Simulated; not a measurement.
# Ir2S6, r2SCAN: a self-consistent calculation at fixed positions

Program: an electronic-structure code (development build), plane waves with its own PAW datasets. The cell is a known structure type with other elements put in, at an estimated volume. It was generated, and needn't be a real material.

## Input

Lengths are in Å, energies in eV and positions fractional. Keys for the starting density, mixing and convergence are left out.

```yaml
crystal:
  lattice:
    - [5.451909, 0.0, 0.0]
    - [0.0, 5.451909, 0.0]
    - [0.0, 0.0, 5.451909]
  atoms:
    - { symbol: Ir, position: [0.0, 0.0, 0.0] }
    - { symbol: Ir, position: [0.5, 0.5, 0.5] }
    - { symbol: S, position: [0.25, 0.0, 0.5] }
    - { symbol: S, position: [0.5, 0.75, 0.0] }
    - { symbol: S, position: [0.75, 0.0, 0.5] }
    - { symbol: S, position: [0.5, 0.25, 0.0] }
    - { symbol: S, position: [0.0, 0.5, 0.75] }
    - { symbol: S, position: [0.0, 0.5, 0.25] }
kpoints:
  mp_grid: { grid: [4, 4, 4], shift: [0.0, 0.0, 0.0] }
magnetization:
  spin_polarized: false
scf:
  occupations: { method: fermi_dirac }
  lower_state_search: "off"
hamiltonian:
  pseudopotentials: { kind: paw }
  xc: r2scan
basis:
  ecutwfc: 500
```

## Result

- Free energy: -29320.0758 eV per cell, -3665.0095 eV per atom (its zero depends on the PAW datasets)
- Energy extrapolated to zero smearing: -29319.8825 eV per cell
- Valence electrons: 70
- k-points at the start of the run: 10
- Spin: not polarised

Electrons near each atom are the smooth valence density's integral over a sphere (radii in Å: Ir 1.40, S 1.32). The spheres may overlap, only waves up to 11 Å⁻¹ are summed, and the values aren't ionic charges.

| Atom | Electrons |
|---|---|
| Ir 1 | 15.26 |
| Ir 2 | 15.26 |
| S 3 | 4.90 |
| S 4 | 4.90 |
| S 5 | 4.90 |
| S 6 | 4.90 |
| S 7 | 4.90 |
| S 8 | 4.90 |

Long-wave Fourier components of the smooth valence density, as its integral over the cell times exp(-iG·r), in electrons:

| h k l | d, Å | Re | Im |
|---|---|---|---|
| 0 1 1 | 3.855 | 17.0 | 0.00 |
| 0 1 -1 | 3.855 | 17.0 | 0.00 |
| 1 0 1 | 3.855 | 17.0 | 0.00 |
| 1 0 -1 | 3.855 | 17.0 | 0.00 |
| 1 1 0 | 3.855 | 17.0 | 0.00 |
| 1 -1 0 | 3.855 | 17.0 | 0.00 |
| 0 0 2 | 2.726 | 21.8 | 0.00 |
| 0 2 0 | 2.726 | 21.8 | 0.00 |
| 2 0 0 | 2.726 | 21.8 | 0.00 |
| 0 1 2 | 2.438 | 6.34 | 0.00 |
| 0 1 -2 | 2.438 | 6.34 | 0.00 |
| 0 2 1 | 2.438 | -6.34 | 0.00 |
| 0 2 -1 | 2.438 | -6.34 | 0.00 |
| 1 0 2 | 2.438 | -6.34 | 0.00 |

This state isn't known to be the ground state.
